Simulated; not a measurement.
# ErS2Tl, a composed functional: a self-consistent calculation at fixed positions

Program: an electronic-structure code (development build), plane waves with its own PAW datasets. The cell is strained, with displaced atoms. It was generated, and needn't be a real material.

## Input

Lengths are in Å, energies in eV and positions fractional. Keys for the starting density, mixing and convergence are left out.

```yaml
crystal:
  lattice:
    - [1.892584, 3.416359, -0.013416]
    - [-1.896662, 3.418713, -0.041001]
    - [0.053451, -2.337687, 7.477024]
  atoms:
    - { symbol: Er, position: [0.927458, 0.073557, 0.022594], spin: 3.0 }
    - { symbol: S, position: [0.300841, 0.221653, 0.78584], spin: 0.0 }
    - { symbol: S, position: [0.691563, 0.728115, 0.242481], spin: 0.0 }
    - { symbol: Tl, position: [0.429809, 0.519428, 0.52573], spin: 0.0 }
kpoints:
  mp_grid: { grid: [3, 3, 1], shift: [0, 0, 0] }
magnetization:
  spin_polarized: true
scf:
  occupations: { method: methfessel_paxton, width: 0.0173 }
hamiltonian:
  pseudopotentials: { kind: paw }
  xc: { preset: r2scan0, exx: 0.392 }
basis:
  ecutwfc: 500
```

## Result

The hybrid ran on the mesh above. Its free energy and density were then corrected to a 6×6×3 mesh, by adding the change that an r2SCAN run showed between the two meshes.

- Free energy: -25365.0057 eV per cell, -6341.2514 eV per atom (its zero depends on the PAW datasets)
- Valence electrons: 47
- k-points at the start of the run: 5
- Spin: collinear
- Total spin moment of the cell: about 3.0 μB

Electrons near each atom are the smooth valence density's integral over a sphere (radii in Å: Er 1.40, S 1.32, Tl 1.40). The spheres may overlap, only waves up to 11 Å⁻¹ are summed, and the values aren't ionic charges. The spin moments are the program's own, from other spheres that don't overlap.

| Atom | Electrons | Spin moment, μB |
|---|---|---|
| Er 1 | 19.75 | 3.01 |
| S 2 | 5.43 | -0.01 |
| S 3 | 5.44 | -0.02 |
| Tl 4 | 11.24 | 0.00 |

Long-wave Fourier components of the smooth valence density, as its integral over the cell times exp(-iG·r), in electrons:

| h k l | d, Å | Re | Im |
|---|---|---|---|
| 0 0 1 | 7.458 | 9.93 | -1.12 |
| 0 0 2 | 3.729 | 16.6 | -5.94 |
| 1 1 -1 | 3.386 | 9.49 | -1.20 |
| 1 0 0 | 3.279 | 4.53 | 3.39 |
| 0 1 0 | 3.270 | 6.05 | -5.82 |
| 1 1 0 | 3.254 | 16.5 | 1.21 |
| 0 1 -1 | 3.196 | 15.9 | -5.86 |
| 1 0 -1 | 3.172 | 12.6 | 11.9 |
| 1 1 -2 | 2.937 | 24.0 | 9.78 |
| 1 0 1 | 2.856 | 23.8 | 5.80 |
| 0 1 1 | 2.827 | 22.3 | -9.23 |
| 1 1 1 | 2.695 | 5.05 | -3.14 |
| 0 1 -2 | 2.690 | 5.82 | -4.07 |
| 1 0 -2 | 2.656 | 5.52 | 4.77 |

This state isn't known to be the ground state. A hybrid can settle in a wrong state on a partly filled d or f shell, so these values are doubtful.
